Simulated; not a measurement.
# F6NaBiCs2, PBE: a self-consistent calculation at fixed positions

Program: an electronic-structure code (development build), plane waves with its own PAW datasets. The cell is strained, with displaced atoms. It was generated, and needn't be a real material.

## Input

Lengths are in Å, energies in eV and positions fractional. Keys for the starting density, mixing and convergence are left out.

```yaml
crystal:
  lattice:
    - [-0.068799, 4.568455, 4.58133]
    - [4.45914, 0.071527, 4.441004]
    - [4.553775, 4.522764, -0.023108]
  atoms:
    - { symbol: F, position: [0.762296, 0.243306, 0.235368] }
    - { symbol: F, position: [0.245407, 0.75987, 0.242006] }
    - { symbol: F, position: [0.244085, 0.751001, 0.767764] }
    - { symbol: F, position: [0.750142, 0.244797, 0.767324] }
    - { symbol: F, position: [0.23566, 0.240534, 0.762167] }
    - { symbol: F, position: [0.756281, 0.760099, 0.245263] }
    - { symbol: Na, position: [0.498894, 0.502388, 0.498627] }
    - { symbol: Bi, position: [0.003524, 0.995027, 0.000642] }
    - { symbol: Cs, position: [0.248396, 0.24385, 0.255528] }
    - { symbol: Cs, position: [0.747454, 0.746966, 0.748673] }
kpoints:
  mp_grid: { grid: [4, 4, 4], shift: [0.0, 0.5, 0.0] }
magnetization:
  spin_polarized: false
scf:
  occupations: { method: fermi_dirac }
  lower_state_search: "off"
hamiltonian:
  pseudopotentials: { kind: paw }
  xc: pbe
basis:
  ecutwfc: 420
```

## Result

- Free energy: -30084.0719 eV per cell, -3008.4072 eV per atom (its zero depends on the PAW datasets)
- Energy extrapolated to zero smearing: -30084.0719 eV per cell
- Valence electrons: 84
- k-points at the start of the run: 32
- Spin: not polarised

Electrons near each atom are the smooth valence density's integral over a sphere (radii in Å: F 0.96, Na 1.40, Bi 1.40, Cs 1.40). The spheres may overlap, only waves up to 11 Å⁻¹ are summed, and the values aren't ionic charges.

| Atom | Electrons |
|---|---|
| F 1 | 6.71 |
| F 2 | 6.71 |
| F 3 | 6.72 |
| F 4 | 6.71 |
| F 5 | 6.72 |
| F 6 | 6.71 |
| Na 7 | 8.35 |
| Bi 8 | 12.87 |
| Cs 9 | 6.71 |
| Cs 10 | 6.71 |

Long-wave Fourier components of the smooth valence density, as its integral over the cell times exp(-iG·r), in electrons:

| h k l | d, Å | Re | Im |
|---|---|---|---|
| 1 0 0 | 5.322 | 5.47 | -0.28 |
| 0 0 1 | 5.250 | 6.49 | -0.18 |
| 1 1 1 | 5.216 | 6.30 | 0.04 |
| 0 1 0 | 5.106 | 5.41 | 0.47 |
| 0 1 1 | 4.539 | 20.6 | -0.92 |
| 1 1 0 | 4.519 | 20.6 | -0.74 |
| 1 0 1 | 4.509 | 20.5 | -0.32 |
| 1 0 -1 | 3.262 | 11.0 | 0.08 |
| 2 1 1 | 3.234 | 10.8 | -0.28 |
| 1 1 2 | 3.209 | 10.8 | 0.83 |
| 1 -1 0 | 3.188 | 10.5 | 0.02 |
| 0 1 -1 | 3.151 | 10.4 | 0.32 |
| 1 2 1 | 3.146 | 10.4 | 0.03 |
| 2 1 0 | 2.772 | -0.47 | -0.21 |

This state isn't known to be the ground state.
